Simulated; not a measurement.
# CrNi, PBE: a self-consistent calculation at fixed positions

Program: an electronic-structure code (development build), plane waves with its own PAW datasets. The cell is a known structure type with other elements put in, at an estimated volume. It was generated, and needn't be a real material.

## Input

Lengths are in Å, energies in eV and positions fractional. Keys for the starting density, mixing and convergence are left out.

```yaml
crystal:
  lattice:
    - [3.66806937, 1.83403468, 1.83403468]
    - [1.83403468, 3.66806937, 1.83403468]
    - [1.83403468, 1.83403468, 3.66806937]
  atoms:
    - { symbol: Cr, position: [0.0, 0.0, 0.0], spin: 2.12, spin_axis: [0.0, 0.0, 1.0] }
    - { symbol: Ni, position: [0.5, 0.5, 0.5], spin: 1.41, spin_axis: [1.0, 0.0, 0.0] }
kpoints:
  mp_grid: { grid: [8, 8, 8], shift: [0.0, 0.0, 0.0] }
magnetization:
  noncollinear: true
  spin_orbit: false
scf:
  occupations: { method: fermi_dirac, width: 0.0358 }
hamiltonian:
  pseudopotentials: { kind: paw }
  xc: pbe
basis:
  ecutwfc: 420
```

## Result

The moments were held by a constraint that the input above leaves out: spin_locking {"lock_directions": true}.

- Free energy: -9217.0242 eV per cell, -4608.5121 eV per atom (its zero depends on the PAW datasets)
- Energy extrapolated to zero smearing: -9217.0152 eV per cell
- Valence electrons: 32
- k-points at the start of the run: 65
- Spin: spinor wavefunctions, with every site's spin moment under 0.01 μB

Electrons near each atom are the smooth valence density's integral over a sphere (radii in Å: Cr 1.40, Ni 1.38). The spheres may overlap, only waves up to 11 Å⁻¹ are summed, and the values aren't ionic charges.

| Atom | Electrons |
|---|---|
| Cr 1 | 13.63 |
| Ni 2 | 17.78 |

Long-wave Fourier components of the smooth valence density, as its integral over the cell times exp(-iG·r), in electrons:

| h k l | d, Å | Re | Im |
|---|---|---|---|
| 1 1 1 | 4.236 | -4.22 | 0.00 |
| 0 0 1 | 2.212 | -4.06 | 0.00 |
| 0 1 0 | 2.212 | -4.06 | 0.00 |
| 1 0 0 | 2.212 | -4.06 | 0.00 |
| 0 1 1 | 2.118 | 17.8 | 0.00 |
| 1 0 1 | 2.118 | 17.8 | 0.00 |
| 1 1 0 | 2.118 | 17.8 | 0.00 |
| 2 2 2 | 2.118 | 17.9 | 0.00 |
| 1 2 1 | 1.834 | 15.6 | 0.00 |
| 1 1 2 | 1.834 | 15.6 | 0.00 |
| 2 1 1 | 1.834 | 15.6 | 0.00 |
| 1 2 2 | 1.683 | -3.56 | 0.00 |
| 2 2 1 | 1.683 | -3.56 | 0.00 |
| 2 1 2 | 1.683 | -3.56 | 0.00 |
